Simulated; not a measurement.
# As8Bi4, a composed functional: a self-consistent calculation at fixed positions

Program: an electronic-structure code (development build), plane waves with its own PAW datasets. The cell is a known structure type with other elements put in, at an estimated volume. It was generated, and needn't be a real material.

## Input

Lengths are in Å, energies in eV and positions fractional. Keys for the starting density, mixing and convergence are left out.

```yaml
crystal:
  lattice:
    - [7.751707, 0.0, 0.0]
    - [0.0, 4.756937, 0.0]
    - [0.0, 0.0, 8.968332]
  atoms:
    - { symbol: As, position: [0.043, 0.25, 0.174] }
    - { symbol: As, position: [0.457, 0.75, 0.674] }
    - { symbol: As, position: [0.543, 0.25, 0.326] }
    - { symbol: As, position: [0.957, 0.75, 0.826] }
    - { symbol: Bi, position: [0.26029, 0.25, 0.88863] }
    - { symbol: Bi, position: [0.23971, 0.75, 0.38863] }
    - { symbol: Bi, position: [0.76029, 0.25, 0.61137] }
    - { symbol: Bi, position: [0.73971, 0.75, 0.11137] }
    - { symbol: As, position: [0.646, 0.25, 0.9135] }
    - { symbol: As, position: [0.854, 0.75, 0.4135] }
    - { symbol: As, position: [0.146, 0.25, 0.5865] }
    - { symbol: As, position: [0.354, 0.75, 0.0865] }
kpoints:
  mp_grid: { grid: [3, 4, 2], shift: [0.0, 0.0, 0.5] }
magnetization:
  spin_polarized: false
scf:
  occupations: { method: fermi_dirac }
  lower_state_search: "off"
hamiltonian:
  pseudopotentials: { kind: paw }
  xc: { exchange: { rpbe: 0.66, pbe: 0.34 }, correlation: lda }
basis:
  ecutwfc: 420
```

## Result

- Free energy: -89189.0905 eV per cell, -7432.4242 eV per atom (its zero depends on the PAW datasets)
- Energy extrapolated to zero smearing: -89188.8740 eV per cell
- Valence electrons: 180
- k-points at the start of the run: 6
- Spin: not polarised

Electrons near each atom are the smooth valence density's integral over a sphere (radii in Å: As 1.40, Bi 1.40). The spheres may overlap, only waves up to 11 Å⁻¹ are summed, and the values aren't ionic charges.

| Atom | Electrons |
|---|---|
| As 1 | 13.69 |
| As 2 | 13.69 |
| As 3 | 13.69 |
| As 4 | 13.69 |
| Bi 5 | 12.73 |
| Bi 6 | 12.73 |
| Bi 7 | 12.73 |
| Bi 8 | 12.73 |
| As 9 | 13.81 |
| As 10 | 13.81 |
| As 11 | 13.81 |
| As 12 | 13.81 |

Long-wave Fourier components of the smooth valence density, as its integral over the cell times exp(-iG·r), in electrons:

| h k l | d, Å | Re | Im |
|---|---|---|---|
| 1 0 1 | 5.865 | -6.48 | 0.00 |
| 1 0 -1 | 5.865 | -6.48 | 0.00 |
| 0 0 2 | 4.484 | 1.85 | 0.00 |
| 0 1 1 | 4.202 | 9.04 | 0.00 |
| 0 1 -1 | 4.202 | -9.04 | 0.00 |
| 1 0 2 | 3.881 | -3.78 | 0.00 |
| 1 0 -2 | 3.881 | 3.78 | 0.00 |
| 2 0 0 | 3.876 | -11.5 | 0.00 |
| 1 1 1 | 3.694 | -3.88 | 0.00 |
| 1 1 -1 | 3.694 | -3.88 | 0.00 |
| 1 -1 1 | 3.694 | 3.88 | 0.00 |
| 1 -1 -1 | 3.694 | 3.88 | 0.00 |
| 2 0 1 | 3.558 | -1.22 | 0.00 |
| 2 0 -1 | 3.558 | 1.22 | 0.00 |

This state isn't known to be the ground state.
